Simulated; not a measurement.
# Al2Si2Na2, r2SCAN: a self-consistent calculation at fixed positions

Program: an electronic-structure code (development build), plane waves with its own PAW datasets. The cell is disordered. It was generated, and needn't be a real material.

## Input

Lengths are in Å, energies in eV and positions fractional. Keys for the starting density, mixing and convergence are left out.

```yaml
crystal:
  lattice:
    - [5.496001, -1.247985, 0.76747]
    - [-0.348484, 4.979571, -0.406364]
    - [-0.111832, -0.28183, 5.039879]
  atoms:
    - { symbol: Al, position: [0.062232, 0.868366, 0.656488] }
    - { symbol: Al, position: [0.115485, 0.253705, 0.145597] }
    - { symbol: Si, position: [0.730811, 0.436092, 0.145218] }
    - { symbol: Si, position: [0.869112, 0.329809, 0.652917] }
    - { symbol: Na, position: [0.400214, 0.436161, 0.633326] }
    - { symbol: Na, position: [0.466198, 0.856099, 0.181212] }
kpoints:
  mp_grid: { grid: [4, 4, 4], shift: [0.5, 0.0, 0.0] }
magnetization:
  spin_polarized: false
scf:
  occupations: { method: fermi_dirac }
  lower_state_search: "off"
hamiltonian:
  pseudopotentials: { kind: paw }
  xc: r2scan
basis:
  ecutwfc: 500
```

## Result

- Free energy: -5333.6746 eV per cell, -888.9458 eV per atom (its zero depends on the PAW datasets)
- Energy extrapolated to zero smearing: -5333.6380 eV per cell
- Valence electrons: 32
- k-points at the start of the run: 32
- Spin: not polarised

Electrons near each atom are the smooth valence density's integral over a sphere (radii in Å: Al 1.40, Si 1.40, Na 1.40). The spheres may overlap, only waves up to 11 Å⁻¹ are summed, and the values aren't ionic charges.

| Atom | Electrons |
|---|---|
| Al 1 | 1.81 |
| Al 2 | 1.85 |
| Si 3 | 3.06 |
| Si 4 | 3.13 |
| Na 5 | 8.39 |
| Na 6 | 8.31 |

Long-wave Fourier components of the smooth valence density, as the integral over the cell of the density times exp(-iG·r), in electrons:

| h k l | d, Å | Re | Im |
|---|---|---|---|
| 1 0 0 | 5.410 | -9.61 | -3.49 |
| 0 0 1 | 4.982 | -1.78 | -1.18 |
| 0 1 0 | 4.758 | -4.74 | -0.53 |
| 1 -1 0 | 4.216 | 0.13 | 4.60 |
| 1 0 1 | 3.842 | 2.01 | 5.86 |
| 0 1 -1 | 3.633 | -1.18 | 11.5 |
| 1 -1 1 | 3.511 | -3.47 | 9.40 |
| 1 0 -1 | 3.510 | -1.69 | -0.93 |
| 0 1 1 | 3.276 | 12.0 | -3.97 |
| 1 1 0 | 3.156 | 1.53 | -2.65 |
| 1 -1 -1 | 2.989 | -8.39 | -8.29 |
| 2 0 0 | 2.705 | 7.19 | 8.67 |
| 2 -1 0 | 2.705 | 1.64 | -8.37 |
| 1 1 -1 | 2.685 | 5.83 | -11.3 |

This state isn't known to be the ground state.
